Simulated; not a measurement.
# Cl6Cs2NaDy, PBE: a self-consistent calculation at fixed positions

Program: an electronic-structure code (development build), plane waves with its own PAW datasets. The cell is a known structure type with other elements put in, then strained and with its atoms displaced. It was generated, and needn't be a real material.

## Input

Lengths are in Å, energies in eV and positions fractional. Keys for the starting density, mixing and convergence are left out.

```yaml
crystal:
  lattice:
    - [-0.005193, 5.198005, 5.342338]
    - [5.274021, -0.08027, 5.417415]
    - [5.287309, 5.28637, -0.093558]
  atoms:
    - { symbol: Cl, position: [0.749907, 0.260038, 0.252823] }
    - { symbol: Cl, position: [0.244123, 0.737799, 0.276334] }
    - { symbol: Cl, position: [0.264167, 0.719137, 0.77397] }
    - { symbol: Cl, position: [0.747783, 0.249307, 0.744446] }
    - { symbol: Cl, position: [0.240801, 0.23785, 0.749083] }
    - { symbol: Cl, position: [0.759263, 0.747463, 0.226002] }
    - { symbol: Cs, position: [0.256169, 0.234219, 0.254122] }
    - { symbol: Cs, position: [0.740842, 0.747315, 0.7742] }
    - { symbol: Na, position: [0.514221, 0.492514, 0.496566] }
    - { symbol: Dy, position: [0.016136, 0.991694, 0.988987] }
kpoints:
  mp_grid: { grid: [3, 3, 3], shift: [0.5, 0.0, 0.0] }
magnetization:
  spin_polarized: false
scf:
  occupations: { method: fermi_dirac }
  lower_state_search: "off"
hamiltonian:
  pseudopotentials: { kind: paw }
  xc: pbe
basis:
  ecutwfc: 420
```

## Result

- Free energy: -29926.8758 eV per cell, -2992.6876 eV per atom (its zero depends on the PAW datasets)
- Energy extrapolated to zero smearing: -29926.4375 eV per cell
- Valence electrons: 89
- k-points at the start of the run: 14
- Spin: not polarised

Electrons near each atom are the smooth valence density's integral over a sphere (radii in Å: Cl 1.28, Cs 1.40, Na 1.40, Dy 1.40). The spheres may overlap, only waves up to 11 Å⁻¹ are summed, and the values aren't ionic charges.

| Atom | Electrons |
|---|---|
| Cl 1 | 6.22 |
| Cl 2 | 6.23 |
| Cl 3 | 6.25 |
| Cl 4 | 6.24 |
| Cl 5 | 6.25 |
| Cl 6 | 6.23 |
| Cs 7 | 6.68 |
| Cs 8 | 6.68 |
| Na 9 | 8.42 |
| Dy 10 | 17.78 |

Long-wave Fourier components of the smooth valence density, as its integral over the cell times exp(-iG·r), in electrons:

| h k l | d, Å | Re | Im |
|---|---|---|---|
| 0 0 1 | 6.228 | 10.5 | 0.96 |
| 0 1 0 | 6.207 | 8.11 | 0.45 |
| 1 0 0 | 6.093 | 8.78 | -0.94 |
| 1 1 1 | 6.086 | 7.76 | 0.55 |
| 1 1 0 | 5.425 | 23.9 | -1.51 |
| 0 1 1 | 5.283 | 23.6 | 4.29 |
| 1 0 1 | 5.280 | 23.6 | -0.21 |
| 0 1 -1 | 3.845 | 21.1 | 1.91 |
| 1 0 -1 | 3.791 | 20.8 | -1.25 |
| 1 2 1 | 3.778 | 21.2 | 0.35 |
| 1 1 2 | 3.737 | 20.8 | 4.14 |
| 1 -1 0 | 3.732 | 20.8 | -2.91 |
| 2 1 1 | 3.726 | 20.9 | -4.42 |
| 1 1 -1 | 3.287 | 4.60 | -1.20 |

This state isn't known to be the ground state.
